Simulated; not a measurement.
# Ag4Se8Y4, PBE: a self-consistent calculation at fixed positions

Program: an electronic-structure code (development build), plane waves with its own PAW datasets. The cell is a known structure type with other elements put in, at an estimated volume. It was generated, and needn't be a real material.

## Input

Lengths are in Å, energies in eV and positions fractional. Keys for the starting density, mixing and convergence are left out.

```yaml
crystal:
  lattice:
    - [14.142422, 0.0, 0.0]
    - [0.0, 4.185223, 0.0]
    - [0.0, 0.0, 6.613183]
  atoms:
    - { symbol: Ag, position: [0.4465, 0.25, 0.3919] }
    - { symbol: Ag, position: [0.0535, 0.75, 0.8919] }
    - { symbol: Ag, position: [0.9465, 0.25, 0.1081] }
    - { symbol: Ag, position: [0.5535, 0.75, 0.6081] }
    - { symbol: Se, position: [0.4623, 0.25, 0.7597] }
    - { symbol: Se, position: [0.0377, 0.75, 0.2597] }
    - { symbol: Se, position: [0.9623, 0.25, 0.7403] }
    - { symbol: Se, position: [0.5377, 0.75, 0.2403] }
    - { symbol: "Y", position: [0.13488, 0.25, 0.4925] }
    - { symbol: "Y", position: [0.36512, 0.75, 0.9925] }
    - { symbol: "Y", position: [0.63488, 0.25, 0.0075] }
    - { symbol: "Y", position: [0.86512, 0.75, 0.5075] }
    - { symbol: Se, position: [0.2934, 0.25, 0.231] }
    - { symbol: Se, position: [0.2066, 0.75, 0.731] }
    - { symbol: Se, position: [0.7934, 0.25, 0.269] }
    - { symbol: Se, position: [0.7066, 0.75, 0.769] }
kpoints:
  mp_grid: { grid: [2, 4, 3], shift: [0.5, 0.0, 0.5] }
magnetization:
  spin_polarized: false
scf:
  occupations: { method: fermi_dirac }
  lower_state_search: "off"
hamiltonian:
  pseudopotentials: { kind: paw }
  xc: pbe
basis:
  ecutwfc: 420
```

## Result

- Free energy: -89527.3023 eV per cell, -5595.4564 eV per atom (its zero depends on the PAW datasets)
- Energy extrapolated to zero smearing: -89527.3022 eV per cell
- Valence electrons: 248
- k-points at the start of the run: 6
- Spin: not polarised

Electrons near each atom are the smooth valence density's integral over a sphere (radii in Å: Ag 1.40, Se 1.40, Y 1.40). The spheres may overlap, only waves up to 11 Å⁻¹ are summed, and the values aren't ionic charges.

| Atom | Electrons |
|---|---|
| Ag 1 | 18.29 |
| Ag 2 | 18.29 |
| Ag 3 | 18.29 |
| Ag 4 | 18.29 |
| Se 5 | 15.25 |
| Se 6 | 15.25 |
| Se 7 | 15.25 |
| Se 8 | 15.25 |
| Y 9 | 8.78 |
| Y 10 | 8.78 |
| Y 11 | 8.78 |
| Y 12 | 8.78 |
| Se 13 | 15.24 |
| Se 14 | 15.24 |
| Se 15 | 15.24 |
| Se 16 | 15.24 |

Long-wave Fourier components of the smooth valence density, as its integral over the cell times exp(-iG·r), in electrons:

| h k l | d, Å | Re | Im |
|---|---|---|---|
| 2 0 0 | 7.071 | 52.0 | 0.00 |
| 1 0 1 | 5.991 | 21.6 | 0.00 |
| 1 0 -1 | 5.991 | 21.6 | 0.00 |
| 2 0 1 | 4.830 | 26.9 | 0.00 |
| 2 0 -1 | 4.830 | -26.9 | 0.00 |
| 3 0 1 | 3.839 | 47.9 | 0.00 |
| 3 0 -1 | 3.839 | 47.9 | 0.00 |
| 2 1 0 | 3.602 | 57.9 | 0.00 |
| 2 -1 0 | 3.602 | -57.9 | 0.00 |
| 0 1 1 | 3.537 | -36.1 | 0.00 |
| 0 1 -1 | 3.537 | 36.1 | 0.00 |
| 4 0 0 | 3.536 | 39.0 | 0.00 |
| 1 1 1 | 3.431 | 25.8 | 0.00 |
| 1 1 -1 | 3.431 | 25.8 | 0.00 |

This state isn't known to be the ground state.
